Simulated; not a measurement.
# H4Dy8As4, r2SCAN: a self-consistent calculation at fixed positions

Program: an electronic-structure code (development build), plane waves with its own PAW datasets. The cell is a known structure type with other elements put in, then strained and with its atoms displaced. It was generated, and needn't be a real material.

## Input

Lengths are in Å, energies in eV and positions fractional. Keys for the starting density, mixing and convergence are left out.

```yaml
crystal:
  lattice:
    - [0.012465, 5.339614, 5.234932]
    - [5.539894, -0.141919, 5.389316]
    - [5.408899, 5.363003, -0.010924]
  atoms:
    - { symbol: H, position: [0.982519, 0.978029, 0.000228] }
    - { symbol: H, position: [0.511261, 0.000707, 0.976276] }
    - { symbol: H, position: [0.003326, 0.990738, 0.523514] }
    - { symbol: H, position: [0.993109, 0.495684, 0.978922] }
    - { symbol: Dy, position: [0.256031, 0.27902, 0.235763] }
    - { symbol: Dy, position: [0.257383, 0.736778, 0.742367] }
    - { symbol: Dy, position: [0.265644, 0.242781, 0.769017] }
    - { symbol: Dy, position: [0.783847, 0.250576, 0.71481] }
    - { symbol: Dy, position: [0.774452, 0.212473, 0.266101] }
    - { symbol: Dy, position: [0.735873, 0.772885, 0.757713] }
    - { symbol: Dy, position: [0.256892, 0.763507, 0.27132] }
    - { symbol: Dy, position: [0.735, 0.767895, 0.244595] }
    - { symbol: As, position: [0.515689, 0.498694, 0.491473] }
    - { symbol: As, position: [0.004971, 0.518782, 0.491471] }
    - { symbol: As, position: [0.494033, 0.466315, 0.005177] }
    - { symbol: As, position: [0.5104, 0.978912, 0.519739] }
kpoints:
  mp_grid: { grid: [3, 3, 3], shift: [0.5, 0.0, 0.5] }
magnetization:
  spin_polarized: false
scf:
  occupations: { method: gaussian, width: 0.0435 }
  lower_state_search: standard
hamiltonian:
  pseudopotentials: { kind: paw }
  xc: r2scan
basis:
  ecutwfc: 500
```

## Result

- Free energy: -104440.5787 eV per cell, -6527.5362 eV per atom (its zero depends on the PAW datasets)
- Energy extrapolated to zero smearing: -104440.5177 eV per cell
- Valence electrons: 224
- k-points at the start of the run: 14
- Spin: not polarised

Electrons near each atom are the smooth valence density's integral over a sphere (radii in Å: H 0.66, Dy 1.40, As 1.40). The spheres may overlap, only waves up to 11 Å⁻¹ are summed, and the values aren't ionic charges.

| Atom | Electrons |
|---|---|
| H 1 | 0.60 |
| H 2 | 0.62 |
| H 3 | 0.62 |
| H 4 | 0.60 |
| Dy 5 | 18.16 |
| Dy 6 | 17.99 |
| Dy 7 | 17.90 |
| Dy 8 | 17.98 |
| Dy 9 | 17.91 |
| Dy 10 | 17.97 |
| Dy 11 | 17.96 |
| Dy 12 | 17.98 |
| As 13 | 14.65 |
| As 14 | 14.53 |
| As 15 | 14.66 |
| As 16 | 14.64 |

Long-wave Fourier components of the smooth valence density, as its integral over the cell times exp(-iG·r), in electrons:

| h k l | d, Å | Re | Im |
|---|---|---|---|
| 0 1 0 | 6.402 | -19.2 | 0.94 |
| 0 0 1 | 6.200 | -29.1 | -0.13 |
| 1 1 1 | 6.182 | 15.9 | 2.17 |
| 1 0 0 | 6.160 | -26.2 | 0.82 |
| 0 1 1 | 5.466 | -0.07 | -4.67 |
| 1 0 1 | 5.419 | -1.06 | -7.63 |
| 1 1 0 | 5.314 | -0.47 | 5.40 |
| 1 -1 0 | 3.890 | 0.59 | 14.4 |
| 1 2 1 | 3.861 | -0.10 | -16.9 |
| 0 1 -1 | 3.853 | -0.06 | -6.19 |
| 1 1 2 | 3.808 | 0.96 | 0.34 |
| 1 0 -1 | 3.761 | -1.48 | -4.54 |
| 2 1 1 | 3.738 | 1.40 | 0.71 |
| 0 2 1 | 3.338 | -14.4 | 3.43 |

This state isn't known to be the ground state.
